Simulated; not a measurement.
# O8Tb2Bi4I2, PBE: a self-consistent calculation at fixed positions

Program: an electronic-structure code (development build), plane waves with its own PAW datasets. The cell is strained, with displaced atoms. It was generated, and needn't be a real material.

## Input

Lengths are in Å, energies in eV and positions fractional. Keys for the starting density, mixing and convergence are left out.

```yaml
crystal:
  lattice:
    - [7.675993, 0.018121, 0.215008]
    - [0.009061, 3.853819, 0.064204]
    - [4.100974, 0.166117, 9.946124]
  atoms:
    - { symbol: O, position: [0.329695, 0.99369, 0.855461] }
    - { symbol: O, position: [0.827244, 0.982075, 0.871384] }
    - { symbol: O, position: [0.064379, 0.51341, 0.857796] }
    - { symbol: O, position: [0.575547, 0.458574, 0.861922] }
    - { symbol: O, position: [0.17881, 0.970589, 0.136975] }
    - { symbol: O, position: [0.672827, 0.982174, 0.154799] }
    - { symbol: O, position: [0.436103, 0.54233, 0.126613] }
    - { symbol: O, position: [0.914445, 0.510772, 0.148423] }
    - { symbol: Tb, position: [0.992713, 0.980589, 0.996752] }
    - { symbol: Tb, position: [0.497315, 0.990136, 0.010767] }
    - { symbol: Bi, position: [0.384562, 0.478297, 0.729075] }
    - { symbol: Bi, position: [0.885695, 0.50483, 0.745737] }
    - { symbol: Bi, position: [0.106225, 0.445009, 0.261103] }
    - { symbol: Bi, position: [0.62354, 0.499555, 0.246033] }
    - { symbol: I, position: [0.257908, 0.981938, 0.501656] }
    - { symbol: I, position: [0.710749, 0.023447, 0.526422] }
kpoints:
  mp_grid: { grid: [3, 5, 2], shift: [0.5, 0.0, 0.5] }
magnetization:
  spin_polarized: false
scf:
  occupations: { method: fermi_dirac }
  lower_state_search: "off"
hamiltonian:
  pseudopotentials: { kind: paw }
  xc: pbe
basis:
  ecutwfc: 420
```

## Result

- Free energy: -89035.3698 eV per cell, -5564.7106 eV per atom (its zero depends on the PAW datasets)
- Energy extrapolated to zero smearing: -89034.6805 eV per cell
- Valence electrons: 180
- k-points at the start of the run: 15
- Spin: not polarised

Electrons near each atom are the smooth valence density's integral over a sphere (radii in Å: O 0.95, Tb 1.40, Bi 1.40, I 1.40). The spheres may overlap, only waves up to 11 Å⁻¹ are summed, and the values aren't ionic charges.

| Atom | Electrons |
|---|---|
| O 1 | 5.63 |
| O 2 | 5.70 |
| O 3 | 5.70 |
| O 4 | 5.64 |
| O 5 | 5.66 |
| O 6 | 5.77 |
| O 7 | 5.72 |
| O 8 | 5.74 |
| Tb 9 | 16.98 |
| Tb 10 | 17.09 |
| Bi 11 | 12.67 |
| Bi 12 | 12.77 |
| Bi 13 | 12.65 |
| Bi 14 | 13.01 |
| I 15 | 15.13 |
| I 16 | 15.14 |

Long-wave Fourier components of the smooth valence density, as its integral over the cell times exp(-iG·r), in electrons:

| h k l | d, Å | Re | Im |
|---|---|---|---|
| 0 0 1 | 9.823 | 30.9 | 1.68 |
| 1 0 1 | 7.279 | 3.89 | 3.44 |
| 1 0 0 | 7.014 | -4.04 | 2.03 |
| 1 0 2 | 5.120 | -1.78 | 5.17 |
| 0 0 2 | 4.912 | 4.41 | -8.34 |
| 1 0 -1 | 4.851 | 3.67 | 2.53 |
| 0 1 0 | 3.852 | 13.5 | 0.85 |
| 2 0 1 | 3.834 | 12.3 | 4.44 |
| 2 0 2 | 3.639 | 2.08 | 1.75 |
| 0 1 1 | 3.627 | 5.76 | 5.74 |
| 1 0 3 | 3.577 | -5.83 | 1.01 |
| 0 1 -1 | 3.547 | 4.67 | 4.55 |
| 2 0 0 | 3.507 | 9.99 | -1.95 |
| 1 1 1 | 3.426 | -6.20 | 2.11 |

This state isn't known to be the ground state.
